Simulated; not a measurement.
# RbCoO3, r2SCAN: a self-consistent calculation at fixed positions

Program: an electronic-structure code (development build), plane waves with its own PAW datasets. The cell is a known structure type with other elements put in, at an estimated volume. It was generated, and needn't be a real material.

## Input

Lengths are in Å, energies in eV and positions fractional. Keys for the starting density, mixing and convergence are left out.

```yaml
crystal:
  lattice:
    - [4.02651869, 0.0, 0.0]
    - [0.0101862, 4.02650875, 0.0]
    - [0.0101862, 0.01016634, 4.02648889]
  atoms:
    - { symbol: Rb, position: [0.0, 0.0, 0.0] }
    - { symbol: Co, position: [0.487, 0.487, 0.487] }
    - { symbol: O, position: [0.5092, 0.5092, 0.0189] }
    - { symbol: O, position: [0.0189, 0.5092, 0.5092] }
    - { symbol: O, position: [0.5092, 0.0189, 0.5092] }
kpoints:
  mp_grid: { grid: [5, 5, 5], shift: [0.0, 0.0, 0.0] }
magnetization:
  spin_polarized: false
scf:
  occupations: { method: tetrahedron }
  lower_state_search: "off"
hamiltonian:
  pseudopotentials: { kind: paw }
  xc: r2scan
basis:
  ecutwfc: 500
```

## Result

- Free energy: -10110.3436 eV per cell, -2022.0687 eV per atom (its zero depends on the PAW datasets)
- Valence electrons: 44
- k-points at the start of the run: 19
- Spin: not polarised

Electrons near each atom are the smooth valence density's integral over a sphere (radii in Å: Rb 1.40, Co 1.39, O 0.95). The spheres may overlap, only waves up to 11 Å⁻¹ are summed, and the values aren't ionic charges.

| Atom | Electrons |
|---|---|
| Rb 1 | 7.50 |
| Co 2 | 16.92 |
| O 3 | 5.50 |
| O 4 | 5.50 |
| O 5 | 5.50 |

Long-wave Fourier components of the smooth valence density, as its integral over the cell times exp(-iG·r), in electrons:

| h k l | d, Å | Re | Im |
|---|---|---|---|
| 0 1 0 | 4.027 | -13.2 | -1.17 |
| 1 0 0 | 4.027 | -13.2 | -1.17 |
| 0 0 1 | 4.027 | -13.2 | -1.17 |
| 1 0 1 | 2.851 | 11.5 | 3.02 |
| 1 1 0 | 2.851 | 11.5 | 3.02 |
| 0 1 1 | 2.851 | 11.5 | 3.02 |
| 0 1 -1 | 2.844 | 11.6 | 0.00 |
| 1 0 -1 | 2.844 | 11.6 | 0.00 |
| 1 -1 0 | 2.844 | 11.6 | 0.00 |
| 1 1 1 | 2.331 | 2.77 | -5.18 |
| 1 -1 1 | 2.323 | 2.72 | -1.74 |
| 1 -1 -1 | 2.323 | 2.72 | 1.74 |
| 1 1 -1 | 2.323 | 2.72 | -1.74 |
| 0 2 0 | 2.013 | 20.1 | 0.17 |

This state isn't known to be the ground state.
